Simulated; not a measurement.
# Sr2Cu2O4, r2SCAN: a self-consistent calculation at fixed positions

Program: an electronic-structure code (development build), plane waves with its own PAW datasets. The cell is strained, with displaced atoms. It was generated, and needn't be a real material.

## Input

Lengths are in Å, energies in eV and positions fractional. Keys for the starting density, mixing and convergence are left out.

```yaml
crystal:
  lattice:
    - [3.608847, 0.029879, 0.056537]
    - [1.736007, -8.387042, 0.056447]
    - [-0.062183, 0.013535, -4.059881]
  atoms:
    - { symbol: Sr, position: [0.327621, 0.358362, 0.719508] }
    - { symbol: Sr, position: [0.686142, 0.717721, 0.293323] }
    - { symbol: Cu, position: [0.023002, 0.892883, 0.830243] }
    - { symbol: Cu, position: [0.001915, 0.109312, 0.258209] }
    - { symbol: O, position: [0.05607, 0.072798, 0.828475] }
    - { symbol: O, position: [0.089992, 0.919497, 0.347101] }
    - { symbol: O, position: [0.106285, 0.666942, 0.736667] }
    - { symbol: O, position: [0.802181, 0.379823, 0.232287] }
kpoints:
  mp_grid: { grid: [5, 2, 5], shift: [0.0, 0.0, 0.0] }
magnetization:
  spin_polarized: true
scf:
  occupations: { method: fermi_dirac, width: 0.0581 }
hamiltonian:
  pseudopotentials: { kind: paw }
  xc: r2scan
basis:
  ecutwfc: 500
```

## Result

- Free energy: -22648.2316 eV per cell, -2831.0290 eV per atom (its zero depends on the PAW datasets)
- Energy extrapolated to zero smearing: -22648.2170 eV per cell
- Valence electrons: 82
- k-points at the start of the run: 26
- Spin: collinear
- Total spin moment of the cell: about 0.4 μB

Electrons near each atom are the smooth valence density's integral over a sphere (radii in Å: Sr 1.40, Cu 1.40, O 0.95). The spheres may overlap, only waves up to 11 Å⁻¹ are summed, and the values aren't ionic charges. The spin moments are the program's own, from other spheres that don't overlap.

| Atom | Electrons | Spin moment, μB |
|---|---|---|
| Sr 1 | 7.98 | 0.00 |
| Sr 2 | 8.13 | 0.00 |
| Cu 3 | 20.15 | 0.04 |
| Cu 4 | 19.79 | 0.18 |
| O 5 | 5.91 | 0.07 |
| O 6 | 5.84 | 0.05 |
| O 7 | 5.66 | 0.00 |
| O 8 | 5.55 | 0.02 |

Long-wave Fourier components of the smooth valence density, as the integral over the cell of the density times exp(-iG·r), in electrons:

| h k l | d, Å | Re | Im |
|---|---|---|---|
| 0 1 0 | 8.401 | 24.1 | 2.91 |
| 0 2 0 | 4.200 | 3.22 | 4.65 |
| 0 0 1 | 4.058 | 3.75 | -1.59 |
| 0 1 -1 | 3.664 | 18.3 | 3.59 |
| 0 1 1 | 3.644 | -6.97 | -0.89 |
| 1 0 0 | 3.539 | 40.2 | -4.85 |
| 1 1 0 | 3.515 | 29.4 | -3.66 |
| 1 -1 0 | 3.056 | 28.9 | -7.09 |
| 1 2 0 | 3.010 | 12.6 | -7.55 |
| 0 2 -1 | 2.929 | 20.5 | 3.06 |
| 0 2 1 | 2.908 | -14.7 | 5.09 |
| 0 3 0 | 2.800 | 1.84 | -8.55 |
| 1 0 -1 | 2.706 | -8.39 | -0.37 |
| 1 1 -1 | 2.700 | 31.9 | 2.15 |

This state isn't known to be the ground state.
